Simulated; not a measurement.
# Bi2Pd2O2, HSE06: a self-consistent calculation at fixed positions

Program: an electronic-structure code (development build), plane waves with its own PAW datasets. The cell is a known structure type with other elements put in, at an estimated volume. It was generated, and needn't be a real material.

## Input

Lengths are in Å, energies in eV and positions fractional. Keys for the starting density, mixing and convergence are left out.

```yaml
crystal:
  lattice:
    - [3.715103, 0.0, 0.0]
    - [0.0, 3.715103, 0.0]
    - [0.0, 0.0, 6.793442]
  atoms:
    - { symbol: Bi, position: [0.25, 0.25, 0.17116] }
    - { symbol: Bi, position: [0.75, 0.75, 0.82884] }
    - { symbol: Pd, position: [0.25, 0.25, 0.63421], spin: 1.0 }
    - { symbol: Pd, position: [0.75, 0.75, 0.36579], spin: 1.0 }
    - { symbol: O, position: [0.75, 0.25, 0.0] }
    - { symbol: O, position: [0.25, 0.75, 0.0] }
kpoints:
  mp_grid: { grid: [3, 3, 2], shift: [0, 0, 0] }
magnetization:
  spin_polarized: true
scf:
  occupations: { method: gaussian, width: 0.2158 }
hamiltonian:
  pseudopotentials: { kind: paw }
  xc: hse06
basis:
  ecutwfc: 420
```

## Result

The hybrid ran on the mesh above. Its free energy and density were then corrected to a 5×5×3 mesh, by adding the change that a PBE run showed between the two meshes.

- Free energy: -39881.3032 eV per cell, -6646.8839 eV per atom (its zero depends on the PAW datasets)
- Valence electrons: 78
- k-points at the start of the run: 6
- Spin: collinear
- Total spin moment of the cell: about -0.5 μB

Electrons near each atom are the smooth valence density's integral over a sphere (radii in Å: Bi 1.40, Pd 1.40, O 0.95). The spheres may overlap, only waves up to 11 Å⁻¹ are summed, and the values aren't ionic charges. The spin moments are the program's own, from other spheres that don't overlap.

| Atom | Electrons | Spin moment, μB |
|---|---|---|
| Bi 1 | 12.94 | -0.03 |
| Bi 2 | 12.94 | -0.03 |
| Pd 3 | 17.23 | -0.08 |
| Pd 4 | 17.23 | -0.08 |
| O 5 | 5.82 | -0.04 |
| O 6 | 5.82 | -0.04 |

Long-wave Fourier components of the smooth valence density, as its integral over the cell times exp(-iG·r), in electrons:

| h k l | d, Å | Re | Im |
|---|---|---|---|
| 0 0 1 | 6.793 | 1.63 | 0.00 |
| 0 0 2 | 3.397 | -3.23 | 0.00 |
| 0 1 1 | 3.260 | 3.62 | 0.00 |
| 0 1 -1 | 3.260 | -3.62 | 0.00 |
| 1 0 1 | 3.260 | 3.62 | 0.00 |
| 1 0 -1 | 3.260 | -3.62 | 0.00 |
| 1 1 0 | 2.627 | -26.1 | 0.00 |
| 1 -1 0 | 2.627 | 26.1 | 0.00 |
| 0 1 2 | 2.507 | -30.3 | 0.00 |
| 0 1 -2 | 2.507 | 30.3 | 0.00 |
| 1 0 2 | 2.507 | -30.3 | 0.00 |
| 1 0 -2 | 2.507 | 30.3 | 0.00 |
| 1 1 1 | 2.450 | 14.8 | 0.00 |
| 1 1 -1 | 2.450 | 14.8 | 0.00 |

This state isn't known to be the ground state.
